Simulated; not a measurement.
# BiAgCs2Cl6, PBE: a self-consistent calculation at fixed positions

Program: an electronic-structure code (development build), plane waves with its own PAW datasets. The cell is a known structure type with other elements put in, then strained and with its atoms displaced. It was generated, and needn't be a real material.

## Input

Lengths are in Å, energies in eV and positions fractional. Keys for the starting density, mixing and convergence are left out.

```yaml
crystal:
  lattice:
    - [0.068399, 5.652262, 5.494201]
    - [5.545499, 0.17672, 5.38588]
    - [5.64258, 5.641023, 0.079639]
  atoms:
    - { symbol: Bi, position: [0.974948, 0.992961, 0.04186] }
    - { symbol: Ag, position: [0.514929, 0.468842, 0.512091] }
    - { symbol: Cs, position: [0.248987, 0.269321, 0.256575] }
    - { symbol: Cs, position: [0.723575, 0.750447, 0.775848] }
    - { symbol: Cl, position: [0.251163, 0.735545, 0.247559] }
    - { symbol: Cl, position: [0.258715, 0.756156, 0.719988] }
    - { symbol: Cl, position: [0.717771, 0.222228, 0.795507] }
    - { symbol: Cl, position: [0.749455, 0.242927, 0.262984] }
    - { symbol: Cl, position: [0.273319, 0.277258, 0.742576] }
    - { symbol: Cl, position: [0.757403, 0.74468, 0.242576] }
kpoints:
  mp_grid: { grid: [3, 3, 3], shift: [0.5, 0.0, 0.0] }
magnetization:
  spin_polarized: false
scf:
  occupations: { method: fermi_dirac }
  lower_state_search: "off"
hamiltonian:
  pseudopotentials: { kind: paw }
  xc: pbe
basis:
  ecutwfc: 420
```

## Result

- Free energy: -37818.4841 eV per cell, -3781.8484 eV per atom (its zero depends on the PAW datasets)
- Energy extrapolated to zero smearing: -37818.4841 eV per cell
- Valence electrons: 94
- k-points at the start of the run: 14
- Spin: not polarised

Electrons near each atom are the smooth valence density's integral over a sphere (radii in Å: Bi 1.40, Ag 1.40, Cs 1.40, Cl 1.28). The spheres may overlap, only waves up to 11 Å⁻¹ are summed, and the values aren't ionic charges.

| Atom | Electrons |
|---|---|
| Bi 1 | 12.56 |
| Ag 2 | 17.96 |
| Cs 3 | 6.67 |
| Cs 4 | 6.67 |
| Cl 5 | 6.19 |
| Cl 6 | 6.16 |
| Cl 7 | 6.19 |
| Cl 8 | 6.21 |
| Cl 9 | 6.24 |
| Cl 10 | 6.22 |

Long-wave Fourier components of the smooth valence density, as the integral over the cell of the density times exp(-iG·r), in electrons:

| h k l | d, Å | Re | Im |
|---|---|---|---|
| 1 1 1 | 6.479 | -6.20 | -1.04 |
| 1 0 0 | 6.377 | -8.05 | 3.19 |
| 0 0 1 | 6.354 | -4.04 | -2.10 |
| 0 1 0 | 6.209 | -5.36 | -2.57 |
| 0 1 1 | 5.558 | 27.3 | 0.50 |
| 1 0 1 | 5.554 | 27.2 | -3.66 |
| 1 1 0 | 5.398 | 27.1 | 7.96 |
| 1 1 2 | 3.989 | 23.8 | -6.68 |
| 2 1 1 | 3.939 | 24.5 | 0.25 |
| 1 0 -1 | 3.884 | 22.5 | 9.60 |
| 1 -1 0 | 3.871 | 23.0 | -1.43 |
| 1 2 1 | 3.861 | 23.5 | 5.33 |
| 0 1 -1 | 3.806 | 23.0 | 5.33 |
| 2 1 2 | 3.399 | -9.08 | 0.71 |

This state isn't known to be the ground state.
